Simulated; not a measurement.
# F6KPb2Tl, PBE: a self-consistent calculation at fixed positions

Program: an electronic-structure code (development build), plane waves with its own PAW datasets. The cell is a known structure type with other elements put in, at an estimated volume. It was generated, and needn't be a real material.

## Input

Lengths are in Å, energies in eV and positions fractional. Keys for the starting density, mixing and convergence are left out.

```yaml
crystal:
  lattice:
    - [0.0, 4.509305, 4.509305]
    - [4.509305, 0.0, 4.509305]
    - [4.509305, 4.509305, 0.0]
  atoms:
    - { symbol: F, position: [0.765, 0.235, 0.235] }
    - { symbol: F, position: [0.235, 0.765, 0.235] }
    - { symbol: F, position: [0.235, 0.765, 0.765] }
    - { symbol: F, position: [0.765, 0.235, 0.765] }
    - { symbol: F, position: [0.235, 0.235, 0.765] }
    - { symbol: F, position: [0.765, 0.765, 0.235] }
    - { symbol: K, position: [0.5, 0.5, 0.5] }
    - { symbol: Pb, position: [0.25, 0.25, 0.25] }
    - { symbol: Pb, position: [0.75, 0.75, 0.75] }
    - { symbol: Tl, position: [0.0, 0.0, 0.0] }
kpoints:
  mp_grid: { grid: [4, 4, 4], shift: [0.0, 0.0, 0.0] }
magnetization:
  spin_polarized: false
scf:
  occupations: { method: fermi_dirac }
  lower_state_search: "off"
hamiltonian:
  pseudopotentials: { kind: paw }
  xc: pbe
basis:
  ecutwfc: 420
```

## Result

- Free energy: -41644.6275 eV per cell, -4164.4627 eV per atom (its zero depends on the PAW datasets)
- Energy extrapolated to zero smearing: -41644.5608 eV per cell
- Valence electrons: 92
- k-points at the start of the run: 8
- Spin: not polarised

Electrons near each atom are the smooth valence density's integral over a sphere (radii in Å: F 0.96, K 1.40, Pb 1.40, Tl 1.40). The spheres may overlap, only waves up to 11 Å⁻¹ are summed, and the values aren't ionic charges.

| Atom | Electrons |
|---|---|
| F 1 | 6.68 |
| F 2 | 6.68 |
| F 3 | 6.68 |
| F 4 | 6.68 |
| F 5 | 6.68 |
| F 6 | 6.68 |
| K 7 | 8.04 |
| Pb 8 | 11.69 |
| Pb 9 | 11.69 |
| Tl 10 | 11.52 |

Long-wave Fourier components of the smooth valence density, as its integral over the cell times exp(-iG·r), in electrons:

| h k l | d, Å | Re | Im |
|---|---|---|---|
| 0 0 1 | 5.207 | 6.60 | 0.00 |
| 0 1 0 | 5.207 | 6.60 | 0.00 |
| 1 0 0 | 5.207 | 6.60 | 0.00 |
| 1 1 1 | 5.207 | 6.60 | 0.00 |
| 0 1 1 | 4.509 | 8.98 | 0.00 |
| 1 0 1 | 4.509 | 8.98 | 0.00 |
| 1 1 0 | 4.509 | 8.98 | 0.00 |
| 0 1 -1 | 3.189 | 17.4 | 0.00 |
| 1 0 -1 | 3.189 | 17.4 | 0.00 |
| 1 1 2 | 3.189 | 17.4 | 0.00 |
| 1 2 1 | 3.189 | 17.4 | 0.00 |
| 1 -1 0 | 3.189 | 17.4 | 0.00 |
| 2 1 1 | 3.189 | 17.4 | 0.00 |
| 0 1 2 | 2.719 | 0.63 | 0.00 |

This state isn't known to be the ground state.
